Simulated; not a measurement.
# CuSmO2, PBEsol: a self-consistent calculation at fixed positions

Program: an electronic-structure code (development build), plane waves with its own PAW datasets. The cell is strained, with displaced atoms. It was generated, and needn't be a real material.

## Input

Lengths are in Å, energies in eV and positions fractional. Keys for the starting density, mixing and convergence are left out.

```yaml
crystal:
  lattice:
    - [1.808447, 3.106069, -0.055228]
    - [-1.800554, 3.101512, -0.051968]
    - [-0.007702, -2.165466, 5.396852]
  atoms:
    - { symbol: Cu, position: [0.005792, 0.986921, 0.003186] }
    - { symbol: Sm, position: [0.483947, 0.507337, 0.501695] }
    - { symbol: O, position: [0.138999, 0.061099, 0.33376] }
    - { symbol: O, position: [0.894599, 0.876629, 0.678023] }
kpoints:
  mp_grid: { grid: [6, 6, 4], shift: [0.5, 0.0, 0.0] }
magnetization:
  spin_polarized: false
scf:
  occupations: { method: gaussian, width: 0.0162 }
  lower_state_search: "off"
hamiltonian:
  pseudopotentials: { kind: paw }
  xc: pbesol
basis:
  ecutwfc: 420
```

## Result

- Free energy: -15854.1180 eV per cell, -3963.5295 eV per atom (its zero depends on the PAW datasets)
- Energy extrapolated to zero smearing: -15854.1149 eV per cell
- Valence electrons: 47
- k-points at the start of the run: 72
- Spin: not polarised

Electrons near each atom are the smooth valence density's integral over a sphere (radii in Å: Cu 1.40, Sm 1.40, O 0.95). The spheres may overlap, only waves up to 11 Å⁻¹ are summed, and the values aren't ionic charges.

| Atom | Electrons |
|---|---|
| Cu 1 | 19.38 |
| Sm 2 | 14.00 |
| O 3 | 5.76 |
| O 4 | 5.75 |

Long-wave Fourier components of the smooth valence density, as its integral over the cell times exp(-iG·r), in electrons:

| h k l | d, Å | Re | Im |
|---|---|---|---|
| 0 0 1 | 5.359 | -0.71 | -0.01 |
| 1 1 -1 | 3.066 | 12.6 | 1.26 |
| 1 0 0 | 3.055 | 12.3 | -2.11 |
| 0 1 0 | 3.050 | 13.2 | 3.08 |
| 1 0 -1 | 2.930 | 25.2 | 0.54 |
| 0 1 -1 | 2.921 | 23.5 | 1.35 |
| 1 1 0 | 2.861 | 24.3 | 1.28 |
| 0 0 2 | 2.679 | 17.0 | -0.38 |
| 1 1 -2 | 2.499 | 13.1 | 0.48 |
| 0 1 1 | 2.444 | 13.3 | -0.64 |
| 1 0 1 | 2.443 | 12.7 | 0.92 |
| 1 0 -2 | 2.262 | -0.65 | -0.48 |
| 0 1 -2 | 2.256 | -0.12 | -0.07 |
| 1 1 1 | 2.194 | -0.32 | -0.30 |

This state isn't known to be the ground state.
